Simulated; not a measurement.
# Cu3C6N6S6, PBE: a self-consistent calculation at fixed positions

Program: an electronic-structure code (development build), plane waves with its own PAW datasets. The cell is a slab in vacuum. It was generated, and needn't be a real material.

## Input

Lengths are in Å, energies in eV and positions fractional. Keys for the starting density, mixing and convergence are left out.

```yaml
crystal:
  lattice:
    - [7.24662, 0.0, 0.0]
    - [1.704895, -5.007083, 0.0]
    - [0.0, 0.0, 25.15412108]
  atoms:
    - { symbol: Cu, position: [0.237942, 0.064818, 0.42090737], spin: 1.0 }
    - { symbol: Cu, position: [0.512872, 0.17209, 0.53602237], spin: 1.0 }
    - { symbol: Cu, position: [0.765196, 0.282228, 0.6620832], spin: 1.0 }
    - { symbol: C, position: [0.849123, 0.551458, 0.35441403] }
    - { symbol: C, position: [0.146877, 0.611256, 0.46849205] }
    - { symbol: C, position: [0.421689, 0.713763, 0.59611787] }
    - { symbol: C, position: [0.330003, 0.518617, 0.35906] }
    - { symbol: C, position: [0.602489, 0.618989, 0.48848124] }
    - { symbol: C, position: [0.855574, 0.731657, 0.60403444] }
    - { symbol: "N", position: [0.315802, 0.316776, 0.38381492] }
    - { symbol: "N", position: [0.563925, 0.41143, 0.50747973] }
    - { symbol: "N", position: [0.858925, 0.512491, 0.62635705] }
    - { symbol: "N", position: [0.876472, 0.734578, 0.3379168] }
    - { symbol: "N", position: [0.184851, 0.808193, 0.45534072] }
    - { symbol: "N", position: [0.430004, 0.919062, 0.58105498] }
    - { symbol: S, position: [0.847598, 0.249882, 0.37546741] }
    - { symbol: S, position: [0.109752, 0.364609, 0.49510318] }
    - { symbol: S, position: [0.380021, 0.451466, 0.609281] }
    - { symbol: S, position: [0.346604, 0.795713, 0.34431374] }
    - { symbol: S, position: [0.635307, 0.86917, 0.46614684] }
    - { symbol: S, position: [0.917616, 0.953407, 0.59227299] }
kpoints:
  mp_grid: { grid: [3, 4, 1], shift: [0.0, 0.5, 0.0] }
magnetization:
  spin_polarized: true
scf:
  occupations: { method: fermi_dirac, width: 0.0273 }
hamiltonian:
  pseudopotentials: { kind: paw }
  xc: pbe
efield:
  axis: 3
  dipole_correction: true
basis:
  ecutwfc: 420
```

## Result

- Free energy: -29083.5823 eV per cell, -1384.9325 eV per atom (its zero depends on the PAW datasets)
- Energy extrapolated to zero smearing: -29083.5695 eV per cell
- Valence electrons: 147
- k-points at the start of the run: 6
- Spin: collinear
- Total spin moment of the cell: about 1.8 μB

Electrons near each atom are the smooth valence density's integral over a sphere (radii in Å: Cu 1.40, C 1.06, N 1.02, S 1.32). The spheres may overlap, only waves up to 11 Å⁻¹ are summed, and the values aren't ionic charges. The spin moments are the program's own, from other spheres that don't overlap.

| Atom | Electrons | Spin moment, μB |
|---|---|---|
| Cu 1 | 19.25 | 0.39 |
| Cu 2 | 19.58 | 0.02 |
| Cu 3 | 18.50 | 0.02 |
| C 4 | 4.97 | -0.01 |
| C 5 | 4.85 | 0.00 |
| C 6 | 5.01 | 0.00 |
| C 7 | 4.63 | -0.01 |
| C 8 | 4.58 | 0.00 |
| C 9 | 4.91 | 0.00 |
| N 10 | 5.17 | 0.09 |
| N 11 | 5.39 | 0.01 |
| N 12 | 5.19 | 0.01 |
| N 13 | 5.33 | 0.06 |
| N 14 | 5.40 | 0.05 |
| N 15 | 5.35 | 0.00 |
| S 16 | 5.41 | 0.16 |
| S 17 | 5.78 | 0.04 |
| S 18 | 5.82 | 0.00 |
| S 19 | 5.76 | 0.05 |
| S 20 | 5.87 | 0.01 |
| S 21 | 6.14 | 0.00 |

Long-wave Fourier components of the smooth valence density, as the integral over the cell of the density times exp(-iG·r), in electrons:

| h k l | d, Å | Re | Im |
|---|---|---|---|
| 0 0 1 | 25.154 | -117 | 2.40 |
| 0 0 2 | 12.577 | 48.6 | -1.84 |
| 0 0 3 | 8.385 | 10.6 | -1.67 |
| 1 0 0 | 6.860 | -16.7 | -0.50 |
| 1 0 1 | 6.618 | -8.60 | 1.83 |
| 1 0 -1 | 6.618 | 45.2 | 12.6 |
| 0 0 4 | 6.288 | -28.5 | 4.78 |
| 1 0 2 | 6.022 | 14.9 | -8.67 |
| 1 0 -2 | 6.022 | -56.8 | -29.7 |
| 1 0 3 | 5.309 | -3.54 | 5.51 |
| 1 0 -3 | 5.309 | 45.2 | 35.4 |
| 0 0 5 | 5.031 | 11.1 | -3.77 |
| 0 1 0 | 5.007 | 4.44 | -22.1 |
| 0 1 1 | 4.911 | 6.68 | 10.9 |

This state isn't known to be the ground state.
